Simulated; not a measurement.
# TlCs2F6Bi, r2SCAN: a self-consistent calculation at fixed positions

Program: an electronic-structure code (development build), plane waves with its own PAW datasets. The cell is a slab in vacuum. It was generated, and needn't be a real material.

## Input

Lengths are in Å, energies in eV and positions fractional. Keys for the starting density, mixing and convergence are left out.

```yaml
crystal:
  lattice:
    - [6.729063, 0.0, 0.0]
    - [-0.374564, 6.822997, 0.0]
    - [0.0, 0.0, 19.88601742]
  atoms:
    - { symbol: Tl, position: [0.427773, 0.625871, 0.43102589] }
    - { symbol: Cs, position: [0.900356, 0.650619, 0.56324985] }
    - { symbol: Cs, position: [0.393419, 0.1316, 0.56285145] }
    - { symbol: F, position: [0.900322, 0.157084, 0.54305239] }
    - { symbol: F, position: [0.116509, 0.380622, 0.43263889] }
    - { symbol: F, position: [0.378028, 0.663591, 0.57256399] }
    - { symbol: F, position: [0.637547, 0.915796, 0.43809698] }
    - { symbol: F, position: [0.619603, 0.340138, 0.427591] }
    - { symbol: F, position: [0.109505, 0.891094, 0.42979024] }
    - { symbol: Bi, position: [0.892234, 0.156634, 0.42743601] }
kpoints:
  mp_grid: { grid: [3, 3, 1], shift: [0.0, 0.5, 0.0] }
magnetization:
  spin_polarized: false
scf:
  occupations: { method: fermi_dirac }
  lower_state_search: "off"
hamiltonian:
  pseudopotentials: { kind: paw }
  xc: r2scan
efield:
  axis: 3
  dipole_correction: true
  amplitude: -0.001
basis:
  ecutwfc: 500
```

## Result

- Free energy: -40106.2013 eV per cell, -4010.6201 eV per atom (its zero depends on the PAW datasets)
- Energy extrapolated to zero smearing: -40106.2013 eV per cell
- Valence electrons: 88
- k-points at the start of the run: 5
- Spin: not polarised

Electrons near each atom are the smooth valence density's integral over a sphere (radii in Å: Tl 1.40, Cs 1.40, F 0.96, Bi 1.40). The spheres may overlap, only waves up to 11 Å⁻¹ are summed, and the values aren't ionic charges.

| Atom | Electrons |
|---|---|
| Tl 1 | 11.17 |
| Cs 2 | 6.66 |
| Cs 3 | 6.66 |
| F 4 | 6.67 |
| F 5 | 6.73 |
| F 6 | 6.65 |
| F 7 | 6.70 |
| F 8 | 6.70 |
| F 9 | 6.66 |
| Bi 10 | 12.53 |

Long-wave Fourier components of the smooth valence density, as its integral over the cell times exp(-iG·r), in electrons:

| h k l | d, Å | Re | Im |
|---|---|---|---|
| 0 0 1 | 19.886 | -79.4 | -11.8 |
| 0 0 2 | 9.943 | 56.0 | 20.7 |
| 0 1 0 | 6.823 | 2.47 | -4.23 |
| 1 0 0 | 6.719 | 1.28 | 2.70 |
| 0 0 3 | 6.629 | -24.5 | -24.6 |
| 0 1 1 | 6.454 | -6.35 | 3.03 |
| 0 1 -1 | 6.454 | 1.28 | 5.02 |
| 1 0 1 | 6.365 | 1.37 | -3.89 |
| 1 0 -1 | 6.365 | -4.20 | -1.47 |
| 0 1 2 | 5.626 | 9.04 | -1.80 |
| 0 1 -2 | 5.626 | -3.67 | -5.12 |
| 1 0 2 | 5.567 | -2.94 | 4.45 |
| 1 0 -2 | 5.567 | 6.46 | 0.76 |
| 0 0 4 | 4.971 | -6.97 | 22.8 |

This state isn't known to be the ground state.
